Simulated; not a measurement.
# Re2O4, PBEsol +U: a self-consistent calculation at fixed positions

Program: an electronic-structure code (development build), plane waves with its own PAW datasets. The cell is a known structure type with other elements put in, at an estimated volume. It was generated, and needn't be a real material.

## Input

Lengths are in Å, energies in eV and positions fractional. Keys for the starting density, mixing and convergence are left out.

```yaml
crystal:
  lattice:
    - [4.62530968, 0.0, 0.0]
    - [0.0, 4.62530968, 0.0]
    - [0.0, 0.0, 3.04045507]
  symmetry: { detect: false, time_reversal: true }
  atoms:
    - { symbol: Re, position: [0.0, 0.0, 0.0], spin: 3.0 }
    - { symbol: Re, position: [0.5, 0.5, 0.5], spin: 3.0 }
    - { symbol: O, position: [0.304, 0.304, 0.0] }
    - { symbol: O, position: [0.696, 0.696, 0.0] }
    - { symbol: O, position: [0.804, 0.196, 0.5] }
    - { symbol: O, position: [0.196, 0.804, 0.5] }
kpoints:
  mp_grid: { grid: [4, 4, 6], shift: [0.5, 0.5, 0.0] }
magnetization:
  spin_polarized: true
scf:
  occupations: { method: fermi_dirac }
hamiltonian:
  pseudopotentials: { kind: paw }
  xc: pbesol
  hubbard:
    projectors: all-electron-ortho-atomic
    sites: [{ species: Re, l: d, u_eff: 2.71 }]
basis:
  ecutwfc: 420
```

## Result

- Free energy: -23710.4165 eV per cell, -3951.7361 eV per atom (its zero depends on the PAW datasets)
- Energy extrapolated to zero smearing: -23710.4071 eV per cell
- Valence electrons: 54
- k-points at the start of the run: 48
- Spin: collinear
- Total spin moment of the cell: about 0.0 μB

Electrons near each atom are the smooth valence density's integral over a sphere (radii in Å: Re 1.40, O 0.95). The spheres may overlap, only waves up to 11 Å⁻¹ are summed, and the values aren't ionic charges. The spin moments are the program's own, from other spheres that don't overlap.

| Atom | Electrons | Spin moment, μB |
|---|---|---|
| Re 1 | 14.27 | 1.27 |
| Re 2 | 14.27 | -1.27 |
| O 3 | 5.84 | -0.06 |
| O 4 | 5.84 | -0.06 |
| O 5 | 5.84 | 0.06 |
| O 6 | 5.84 | 0.06 |

Long-wave Fourier components of the smooth valence density, as its integral over the cell times exp(-iG·r), in electrons:

| h k l | d, Å | Re | Im |
|---|---|---|---|
| 1 1 0 | 3.271 | 19.5 | 0.00 |
| 1 -1 0 | 3.271 | 19.5 | 0.00 |
| 0 1 1 | 2.541 | 8.19 | 0.00 |
| 0 1 -1 | 2.541 | 8.19 | 0.00 |
| 1 0 1 | 2.541 | 8.19 | 0.00 |
| 1 0 -1 | 2.541 | 8.19 | 0.00 |
| 0 2 0 | 2.313 | 0.67 | 0.00 |
| 2 0 0 | 2.313 | 0.67 | 0.00 |
| 1 1 1 | 2.227 | -12.3 | 0.00 |
| 1 1 -1 | 2.227 | -12.3 | 0.00 |
| 1 -1 1 | 2.227 | 12.3 | 0.00 |
| 1 -1 -1 | 2.227 | 12.3 | 0.00 |
| 1 2 0 | 2.068 | 7.49 | 0.00 |
| 1 -2 0 | 2.068 | -7.49 | 0.00 |

This state isn't known to be the ground state.
